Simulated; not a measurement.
# Ge4Zn2, a composed functional: a self-consistent calculation at fixed positions

Program: an electronic-structure code (development build), plane waves with its own PAW datasets. The cell is a known structure type with other elements put in, then strained and with its atoms displaced. It was generated, and needn't be a real material.

## Input

Lengths are in Å, energies in eV and positions fractional. Keys for the starting density, mixing and convergence are left out.

```yaml
crystal:
  lattice:
    - [-0.102101, 3.927649, 0.034459]
    - [3.822161, -0.102101, 0.040324]
    - [1.792152, 1.854768, -6.532592]
  atoms:
    - { symbol: Ge, position: [0.419298, 0.390044, 0.180639] }
    - { symbol: Ge, position: [0.149893, 0.628937, 0.684421] }
    - { symbol: Ge, position: [0.303456, 0.846312, 0.326243] }
    - { symbol: Ge, position: [0.605399, 0.58483, 0.827851] }
    - { symbol: Zn, position: [0.027967, 0.991238, 0.974071] }
    - { symbol: Zn, position: [0.769426, 0.311041, 0.478887] }
kpoints:
  mp_grid: { grid: [3, 3, 2], shift: [0, 0, 0] }
magnetization:
  spin_polarized: false
scf:
  occupations: { method: fermi_dirac }
hamiltonian:
  pseudopotentials: { kind: paw }
  xc: { exchange: pbe, correlation: pbe, exx: { coeff: 0.26 } }
basis:
  ecutwfc: 420
```

## Result

The hybrid ran on the mesh above. Its free energy and density were then corrected to a 5×5×3 mesh, by adding the change that a PBE run showed between the two meshes.

- Free energy: -23815.6769 eV per cell, -3969.2795 eV per atom (its zero depends on the PAW datasets)
- Valence electrons: 80
- k-points at the start of the run: 10
- Spin: not polarised

Electrons near each atom are the smooth valence density's integral over a sphere (radii in Å: Ge 1.40, Zn 1.40). The spheres may overlap, only waves up to 11 Å⁻¹ are summed, and the values aren't ionic charges.

| Atom | Electrons |
|---|---|
| Ge 1 | 13.63 |
| Ge 2 | 13.57 |
| Ge 3 | 13.61 |
| Ge 4 | 13.53 |
| Zn 5 | 11.20 |
| Zn 6 | 11.19 |

Long-wave Fourier components of the smooth valence density, as its integral over the cell times exp(-iG·r), in electrons:

| h k l | d, Å | Re | Im |
|---|---|---|---|
| 0 0 1 | 6.568 | 0.34 | 0.40 |
| 1 0 0 | 3.778 | -4.77 | -9.85 |
| 1 0 1 | 3.740 | -11.0 | 9.60 |
| 0 1 0 | 3.687 | -13.0 | 7.09 |
| 0 1 1 | 3.645 | -6.54 | -9.27 |
| 0 0 2 | 3.284 | -8.09 | 6.66 |
| 1 0 -1 | 2.949 | 8.23 | -11.7 |
| 0 1 -1 | 2.909 | 14.7 | 11.1 |
| 1 0 2 | 2.896 | 7.86 | 13.0 |
| 0 1 2 | 2.847 | 7.24 | -4.98 |
| 1 -1 0 | 2.811 | 0.24 | -8.14 |
| 1 1 1 | 2.666 | 0.81 | -0.65 |
| 1 -1 1 | 2.587 | 26.5 | 1.24 |
| 1 -1 -1 | 2.582 | 33.6 | -1.96 |

This state isn't known to be the ground state.
